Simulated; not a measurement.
# RbBiSe2, PBE: a self-consistent calculation at fixed positions

Program: an electronic-structure code (development build), plane waves with its own PAW datasets. The cell is a known structure type with other elements put in, then strained and with its atoms displaced. It was generated, and needn't be a real material.

## Input

Lengths are in Å, energies in eV and positions fractional. Keys for the starting density, mixing and convergence are left out.

```yaml
crystal:
  lattice:
    - [2.161665, 3.902126, 0.033906]
    - [-2.258455, 3.958008, -0.016126]
    - [0.121141, -2.601809, 8.048921]
  atoms:
    - { symbol: Rb, position: [0.559499, 0.533324, 0.491832] }
    - { symbol: Bi, position: [0.932979, 0.033051, 0.003494] }
    - { symbol: Se, position: [0.238012, 0.275393, 0.779126] }
    - { symbol: Se, position: [0.794906, 0.725085, 0.233593] }
kpoints:
  mp_grid: { grid: [5, 5, 3], shift: [0.0, 0.5, 0.5] }
magnetization:
  spin_polarized: false
scf:
  occupations: { method: fermi_dirac }
  lower_state_search: "off"
hamiltonian:
  pseudopotentials: { kind: paw }
  xc: pbe
basis:
  ecutwfc: 420
```

## Result

- Free energy: -26604.7460 eV per cell, -6651.1865 eV per atom (its zero depends on the PAW datasets)
- Energy extrapolated to zero smearing: -26604.7459 eV per cell
- Valence electrons: 56
- k-points at the start of the run: 38
- Spin: not polarised

Electrons near each atom are the smooth valence density's integral over a sphere (radii in Å: Rb 1.40, Bi 1.40, Se 1.40). The spheres may overlap, only waves up to 11 Å⁻¹ are summed, and the values aren't ionic charges.

| Atom | Electrons |
|---|---|
| Rb 1 | 7.48 |
| Bi 2 | 12.52 |
| Se 3 | 14.86 |
| Se 4 | 14.89 |

Long-wave Fourier components of the smooth valence density, as the integral over the cell of the density times exp(-iG·r), in electrons:

| h k l | d, Å | Re | Im |
|---|---|---|---|
| 0 0 1 | 8.053 | 9.90 | -0.88 |
| 0 0 2 | 4.027 | -8.93 | 2.10 |
| 1 1 -1 | 3.875 | 1.01 | 5.72 |
| 0 1 0 | 3.833 | 0.25 | -0.83 |
| 1 0 0 | 3.777 | 8.16 | 5.34 |
| 1 1 0 | 3.742 | -10.9 | 1.70 |
| 0 1 -1 | 3.724 | -10.3 | -4.06 |
| 1 0 -1 | 3.612 | -9.92 | 3.31 |
| 1 1 -2 | 3.286 | 33.9 | -1.34 |
| 1 0 1 | 3.255 | 34.9 | -1.46 |
| 0 1 1 | 3.247 | 34.6 | -3.54 |
| 0 1 -2 | 3.058 | 0.99 | -0.22 |
| 1 1 1 | 3.056 | 1.48 | 4.09 |
| 1 0 -2 | 2.961 | -6.39 | 5.58 |

This state isn't known to be the ground state.
